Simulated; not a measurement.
# Li4Cu4O8, PBE +U: a self-consistent calculation at fixed positions

Program: an electronic-structure code (development build), plane waves with its own PAW datasets. The cell is a known structure type with other elements put in, at an estimated volume. It was generated, and needn't be a real material.

## Input

Lengths are in Å, energies in eV and positions fractional. Keys for the starting density, mixing and convergence are left out.

```yaml
crystal:
  lattice:
    - [4.57288591, 0.0, 2.80731654]
    - [0.0, 5.75059948, 0.0]
    - [4.57288591, 0.0, -2.80731654]
  atoms:
    - { symbol: Li, position: [0.25, 0.1161, 0.0] }
    - { symbol: Li, position: [0.75, 0.1161, 0.5] }
    - { symbol: Li, position: [0.25, 0.8839, 0.5] }
    - { symbol: Li, position: [0.75, 0.8839, 0.0] }
    - { symbol: Cu, position: [0.25, 0.63477, 0.0] }
    - { symbol: Cu, position: [0.75, 0.63477, 0.5] }
    - { symbol: Cu, position: [0.25, 0.36523, 0.5] }
    - { symbol: Cu, position: [0.75, 0.36523, 0.0] }
    - { symbol: O, position: [0.0, 0.1423, 0.75] }
    - { symbol: O, position: [0.5, 0.1423, 0.25] }
    - { symbol: O, position: [0.0, 0.8577, 0.25] }
    - { symbol: O, position: [0.5, 0.8577, 0.75] }
    - { symbol: O, position: [0.0, 0.5993, 0.75] }
    - { symbol: O, position: [0.5, 0.5993, 0.25] }
    - { symbol: O, position: [0.0, 0.4007, 0.25] }
    - { symbol: O, position: [0.5, 0.4007, 0.75] }
kpoints:
  mp_grid: { grid: [4, 3, 4], shift: [0.5, 0.5, 0.5] }
magnetization:
  spin_polarized: true
scf:
  occupations: { method: fermi_dirac }
hamiltonian:
  pseudopotentials: { kind: paw }
  xc: pbe
  hubbard: { projectors: atomic, sites: [{ species: Cu, l: d, u_eff: 6.57 }] }
basis:
  ecutwfc: 420
```

## Result

- Free energy: -31849.7104 eV per cell, -1990.6069 eV per atom (its zero depends on the PAW datasets)
- Energy extrapolated to zero smearing: -31849.5887 eV per cell
- Valence electrons: 136
- k-points at the start of the run: 12
- Spin: collinear
- Total spin moment of the cell: about 3.0 μB

Electrons near each atom are the smooth valence density's integral over a sphere (radii in Å: Li 1.40, Cu 1.40, O 0.95). The spheres may overlap, only waves up to 11 Å⁻¹ are summed, and the values aren't ionic charges. The spin moments are the program's own, from other spheres that don't overlap.

| Atom | Electrons | Spin moment, μB |
|---|---|---|
| Li 1 | 3.21 | 0.01 |
| Li 2 | 3.21 | 0.01 |
| Li 3 | 3.21 | 0.01 |
| Li 4 | 3.21 | 0.01 |
| Cu 5 | 19.36 | 0.36 |
| Cu 6 | 19.36 | 0.36 |
| Cu 7 | 19.36 | 0.36 |
| Cu 8 | 19.36 | 0.36 |
| O 9 | 5.62 | 0.08 |
| O 10 | 5.62 | 0.08 |
| O 11 | 5.62 | 0.08 |
| O 12 | 5.62 | 0.08 |
| O 13 | 5.57 | 0.27 |
| O 14 | 5.57 | 0.27 |
| O 15 | 5.57 | 0.27 |
| O 16 | 5.57 | 0.27 |

Long-wave Fourier components of the smooth valence density, as its integral over the cell times exp(-iG·r), in electrons:

| h k l | d, Å | Re | Im |
|---|---|---|---|
| 0 1 0 | 5.751 | -42.6 | 0.00 |
| 1 1 1 | 3.579 | 44.8 | 0.00 |
| 1 -1 1 | 3.579 | -44.8 | 0.00 |
| 0 2 0 | 2.875 | -4.39 | 0.00 |
| 1 1 -1 | 2.523 | 32.1 | 0.00 |
| 1 -1 -1 | 2.523 | -32.1 | 0.00 |
| 1 2 1 | 2.434 | -29.2 | 0.00 |
| 1 -2 1 | 2.434 | 29.2 | 0.00 |
| 0 0 2 | 2.393 | 28.4 | 0.00 |
| 2 0 0 | 2.393 | -28.4 | 0.00 |
| 2 0 2 | 2.286 | -84.1 | 0.00 |
| 0 1 2 | 2.209 | -25.3 | 0.00 |
| 0 1 -2 | 2.209 | -25.3 | 0.00 |
| 2 1 0 | 2.209 | 25.3 | 0.00 |

This state isn't known to be the ground state.
